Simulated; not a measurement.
# Cs2Cu2Np2S6, PBE: a self-consistent calculation at fixed positions

Program: an electronic-structure code (development build), plane waves with its own PAW datasets. The cell matches entry 4303824 of the Crystallography Open Database, at 1.025 times its volume per atom.

## Input

Lengths are in Å, energies in eV and positions fractional. Keys for the starting density, mixing and convergence are left out.

```yaml
crystal:
  lattice:
    - [3.997571, 0.0, 0.0]
    - [1.998785, -7.644432, 0.0]
    - [0.0, 0.0, -10.28837]
  atoms:
    - { symbol: Cs, position: [0.74072, 0.51856, 0.75] }
    - { symbol: Cs, position: [0.25928, 0.48144, 0.25] }
    - { symbol: Cu, position: [0.46559, 0.06882, 0.75] }
    - { symbol: Cu, position: [0.53441, 0.93118, 0.25] }
    - { symbol: Np, position: [0.0, 0.0, 0.0] }
    - { symbol: Np, position: [0.0, 0.0, 0.5] }
    - { symbol: S, position: [0.0545, 0.891, 0.75] }
    - { symbol: S, position: [0.9455, 0.109, 0.25] }
    - { symbol: S, position: [0.3845, 0.231, 0.9432] }
    - { symbol: S, position: [0.6155, 0.769, 0.4432] }
    - { symbol: S, position: [0.6155, 0.769, 0.0568] }
    - { symbol: S, position: [0.3845, 0.231, 0.5568] }
kpoints:
  mp_grid: { grid: [5, 3, 2], shift: [0.5, 0.0, 0.5] }
magnetization:
  spin_polarized: false
scf:
  occupations: { method: fermi_dirac }
  lower_state_search: "off"
hamiltonian:
  pseudopotentials: { kind: paw }
  xc: pbe
basis:
  ecutwfc: 420
```

## Result

- Free energy: -59146.2423 eV per cell, -4928.8535 eV per atom (its zero depends on the PAW datasets)
- Energy extrapolated to zero smearing: -59145.7379 eV per cell
- Valence electrons: 122
- k-points at the start of the run: 8
- Spin: not polarised

Electrons near each atom are the smooth valence density's integral over a sphere (radii in Å: Cs 1.40, Cu 1.40, Np 1.40, S 1.32). The spheres may overlap, only waves up to 11 Å⁻¹ are summed, and the values aren't ionic charges.

| Atom | Electrons |
|---|---|
| Cs 1 | 6.70 |
| Cs 2 | 6.70 |
| Cu 3 | 18.63 |
| Cu 4 | 18.63 |
| Np 5 | 12.07 |
| Np 6 | 12.07 |
| S 7 | 5.43 |
| S 8 | 5.43 |
| S 9 | 5.38 |
| S 10 | 5.38 |
| S 11 | 5.38 |
| S 12 | 5.38 |

Long-wave Fourier components of the smooth valence density, as the integral over the cell of the density times exp(-iG·r), in electrons:

| h k l | d, Å | Re | Im |
|---|---|---|---|
| 0 1 0 | 7.644 | 54.8 | 0.00 |
| 0 1 1 | 6.136 | 13.9 | 0.00 |
| 0 1 -1 | 6.136 | -13.9 | 0.00 |
| 0 0 2 | 5.144 | -19.6 | 0.00 |
| 0 1 2 | 4.268 | -5.62 | 0.00 |
| 0 1 -2 | 4.268 | -5.62 | 0.00 |
| 1 0 0 | 3.868 | -18.5 | 0.00 |
| 1 1 0 | 3.868 | -18.5 | 0.00 |
| 0 2 0 | 3.822 | 33.6 | 0.00 |
| 1 0 1 | 3.620 | 4.01 | 0.00 |
| 1 0 -1 | 3.620 | -4.01 | 0.00 |
| 1 1 1 | 3.620 | -4.01 | 0.00 |
| 1 1 -1 | 3.620 | 4.01 | 0.00 |
| 0 2 1 | 3.583 | 20.0 | 0.00 |

This state isn't known to be the ground state.
